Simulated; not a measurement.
# NaBr6YCs2, PBE: a self-consistent calculation at fixed positions

Program: an electronic-structure code (development build), plane waves with its own PAW datasets. The cell is a crystal's, with a point defect. It was generated, and needn't be a real material.

## Input

Lengths are in Å, energies in eV and positions fractional. Keys for the starting density, mixing and convergence are left out.

```yaml
crystal:
  lattice:
    - [-0.014924, 5.492561, 5.442834]
    - [5.436209, 0.010745, 5.417165]
    - [5.446358, 5.47704, 0.000596]
  atoms:
    - { symbol: Na, position: [0.491432, 0.503295, 0.505683] }
    - { symbol: Br, position: [0.747898, 0.244243, 0.249422] }
    - { symbol: Br, position: [0.246944, 0.75348, 0.240246] }
    - { symbol: Br, position: [0.249244, 0.74919, 0.755197] }
    - { symbol: Br, position: [0.75513, 0.247712, 0.752647] }
    - { symbol: Br, position: [0.234925, 0.246411, 0.760409] }
    - { symbol: "Y", position: [0.752867, 0.768274, 0.242802] }
    - { symbol: Br, position: [0.993285, 0.99718, 0.006117] }
    - { symbol: Cs, position: [0.258332, 0.247154, 0.250195] }
    - { symbol: Cs, position: [0.754856, 0.748639, 0.745602] }
kpoints:
  mp_grid: { grid: [3, 3, 3], shift: [0.0, 0.0, 0.5] }
magnetization:
  spin_polarized: true
scf:
  occupations: { method: gaussian, width: 0.0718 }
hamiltonian:
  pseudopotentials: { kind: paw }
  xc: pbe
total_charge: -1
basis:
  ecutwfc: 420
```

## Result

- Free energy: -33376.1734 eV per cell, -3337.6173 eV per atom (its zero depends on the PAW datasets)
- Energy extrapolated to zero smearing: -33376.1693 eV per cell
- Valence electrons: 81
- k-points at the start of the run: 14
- Spin: collinear
- Total spin moment of the cell: about 0.9 μB

Electrons near each atom are the smooth valence density's integral over a sphere (radii in Å: Na 1.40, Br 1.40, Y 1.40, Cs 1.40). The spheres may overlap, only waves up to 11 Å⁻¹ are summed, and the values aren't ionic charges. The spin moments are the program's own, from other spheres that don't overlap.

| Atom | Electrons | Spin moment, μB |
|---|---|---|
| Na 1 | 8.49 | 0.00 |
| Br 2 | 6.13 | 0.00 |
| Br 3 | 6.13 | 0.00 |
| Br 4 | 6.13 | 0.00 |
| Br 5 | 6.13 | 0.00 |
| Br 6 | 6.18 | 0.00 |
| Y 7 | 8.93 | 0.24 |
| Br 8 | 6.36 | -0.04 |
| Cs 9 | 6.70 | 0.03 |
| Cs 10 | 6.70 | 0.05 |

Long-wave Fourier components of the smooth valence density, as its integral over the cell times exp(-iG·r), in electrons:

| h k l | d, Å | Re | Im |
|---|---|---|---|
| 1 0 0 | 6.318 | -1.67 | 2.70 |
| 1 1 1 | 6.295 | -0.16 | 2.96 |
| 0 0 1 | 6.294 | -1.24 | -2.75 |
| 0 1 0 | 6.278 | -0.90 | 3.09 |
| 1 0 1 | 5.479 | 14.9 | 0.67 |
| 0 1 1 | 5.449 | 14.8 | -1.56 |
| 1 1 0 | 5.430 | 9.40 | 1.71 |
| 2 1 1 | 3.866 | 9.46 | 0.57 |
| 1 -1 0 | 3.865 | 14.4 | 1.23 |
| 1 1 2 | 3.862 | 14.4 | -0.99 |
| 1 0 -1 | 3.855 | 9.38 | -0.01 |
| 0 1 -1 | 3.848 | 9.47 | 1.73 |
| 1 2 1 | 3.837 | 9.48 | 0.96 |
| 2 0 1 | 3.306 | -3.61 | 2.15 |

A later search on this cell and these settings reached a state 1.5 meV per atom lower, so the state above isn't the ground state.
